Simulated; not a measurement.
# Cu2O4Cr, PBE: a self-consistent calculation at fixed positions

Program: an electronic-structure code (development build), plane waves with its own PAW datasets. The cell is a crystal's, with a point defect. It was generated, and needn't be a real material.

## Input

Lengths are in Å, energies in eV and positions fractional. Keys for the starting density, mixing and convergence are left out.

```yaml
crystal:
  lattice:
    - [4.297005, 2.512972, 0.084138]
    - [-1.409942, 2.474187, 0.024633]
    - [1.489371, 0.925116, 5.772526]
  atoms:
    - { symbol: Cu, position: [0.013884, 0.01508, 0.00828] }
    - { symbol: Cu, position: [0.484234, 0.467477, 0.003479] }
    - { symbol: O, position: [0.39691, 0.503586, 0.327297] }
    - { symbol: O, position: [0.872815, 0.028179, 0.327395] }
    - { symbol: O, position: [0.124986, 0.98907, 0.666825] }
    - { symbol: O, position: [0.604941, 0.504373, 0.67325] }
    - { symbol: Cr, position: [0.001245, 0.523725, 0.498606] }
kpoints:
  mp_grid: { grid: [4, 6, 3], shift: [0.0, 0.0, 0.0] }
magnetization:
  spin_polarized: false
scf:
  occupations: { method: fermi_dirac }
  lower_state_search: "off"
hamiltonian:
  pseudopotentials: { kind: paw }
  xc: pbe
total_charge: 1
basis:
  ecutwfc: 420
```

## Result

- Free energy: -18900.7343 eV per cell, -2700.1049 eV per atom (its zero depends on the PAW datasets)
- Energy extrapolated to zero smearing: -18900.6430 eV per cell
- Valence electrons: 75
- k-points at the start of the run: 38
- Spin: not polarised

Electrons near each atom are the smooth valence density's integral over a sphere (radii in Å: Cu 1.40, O 0.95, Cr 1.40). The spheres may overlap, only waves up to 11 Å⁻¹ are summed, and the values aren't ionic charges.

| Atom | Electrons |
|---|---|
| Cu 1 | 18.58 |
| Cu 2 | 18.60 |
| O 3 | 5.40 |
| O 4 | 5.55 |
| O 5 | 5.52 |
| O 6 | 5.39 |
| Cr 7 | 14.11 |

Long-wave Fourier components of the smooth valence density, as its integral over the cell times exp(-iG·r), in electrons:

| h k l | d, Å | Re | Im |
|---|---|---|---|
| 0 0 1 | 5.742 | 12.0 | -1.48 |
| 1 0 0 | 4.739 | 10.4 | -3.12 |
| 1 0 1 | 4.371 | -9.90 | -3.49 |
| 1 0 -1 | 3.204 | -9.84 | -2.12 |
| 1 0 2 | 2.877 | 8.36 | -3.88 |
| 0 0 2 | 2.871 | 27.7 | -2.10 |
| 0 1 0 | 2.847 | -8.45 | -3.11 |
| 0 1 1 | 2.568 | 7.17 | -5.48 |
| 0 1 -1 | 2.534 | 9.02 | -4.70 |
| 2 0 1 | 2.474 | 29.7 | -0.46 |
| 1 1 0 | 2.447 | 29.1 | 2.31 |
| 1 -1 0 | 2.434 | 28.4 | -1.98 |
| 1 1 1 | 2.406 | 35.0 | -0.65 |
| 2 0 0 | 2.369 | 34.4 | 0.16 |

This state isn't known to be the ground state.
